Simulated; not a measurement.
# AuNi2S2, HSE06: a self-consistent calculation at fixed positions

Program: an electronic-structure code (development build), plane waves with its own PAW datasets. The cell is a known structure type with other elements put in, then strained and with its atoms displaced. It was generated, and needn't be a real material.

## Input

Lengths are in Å, energies in eV and positions fractional. Keys for the starting density, mixing and convergence are left out.

```yaml
crystal:
  lattice:
    - [-0.003289, 3.548157, -0.008033]
    - [3.492035, -0.003289, 0.064981]
    - [1.629287, 1.786661, -6.228542]
  atoms:
    - { symbol: Au, position: [0.988882, 0.998488, 0.99221] }
    - { symbol: Ni, position: [0.683669, 0.182425, 0.529566], spin: 2.0 }
    - { symbol: Ni, position: [0.21907, 0.809387, 0.496238], spin: 2.0 }
    - { symbol: S, position: [0.397988, 0.408387, 0.295905] }
    - { symbol: S, position: [0.620522, 0.688624, 0.712071] }
kpoints:
  mp_grid: { grid: [5, 5, 3], shift: [0, 0, 0] }
magnetization:
  spin_polarized: true
scf:
  occupations: { method: fermi_dirac }
hamiltonian:
  pseudopotentials: { kind: paw }
  xc: hse06
basis:
  ecutwfc: 420
```

## Result

- Free energy: -26630.8185 eV per cell, -5326.1637 eV per atom (its zero depends on the PAW datasets)
- Energy extrapolated to zero smearing: -26630.7993 eV per cell
- Valence electrons: 67
- k-points at the start of the run: 38
- Spin: collinear
- Total spin moment of the cell: about -2.4 μB

Electrons near each atom are the smooth valence density's integral over a sphere (radii in Å: Au 1.40, Ni 1.38, S 1.32). The spheres may overlap, only waves up to 11 Å⁻¹ are summed, and the values aren't ionic charges. The spin moments are the program's own, from other spheres that don't overlap.

| Atom | Electrons | Spin moment, μB |
|---|---|---|
| Au 1 | 17.58 | -0.02 |
| Ni 2 | 18.81 | -0.77 |
| Ni 3 | 18.44 | -1.04 |
| S 4 | 5.63 | -0.19 |
| S 5 | 6.01 | -0.13 |

Long-wave Fourier components of the smooth valence density, as its integral over the cell times exp(-iG·r), in electrons:

| h k l | d, Å | Re | Im |
|---|---|---|---|
| 0 0 1 | 6.254 | -18.9 | 3.56 |
| 1 0 1 | 3.417 | 10.5 | 1.79 |
| 1 0 0 | 3.409 | 5.09 | 0.24 |
| 0 1 0 | 3.394 | 20.4 | 1.57 |
| 0 1 1 | 3.330 | 1.10 | 2.39 |
| 0 0 2 | 3.127 | 34.1 | -2.97 |
| 0 1 -1 | 2.726 | 1.97 | -2.84 |
| 1 0 2 | 2.708 | 17.2 | 1.73 |
| 1 0 -1 | 2.696 | 19.2 | 2.19 |
| 0 1 2 | 2.629 | 18.6 | -0.85 |
| 1 -1 0 | 2.490 | -9.61 | -5.06 |
| 1 1 1 | 2.486 | -9.05 | -5.66 |
| 1 -1 1 | 2.337 | 29.1 | 4.95 |
| 1 1 0 | 2.329 | 28.3 | 7.49 |

This state isn't known to be the ground state.
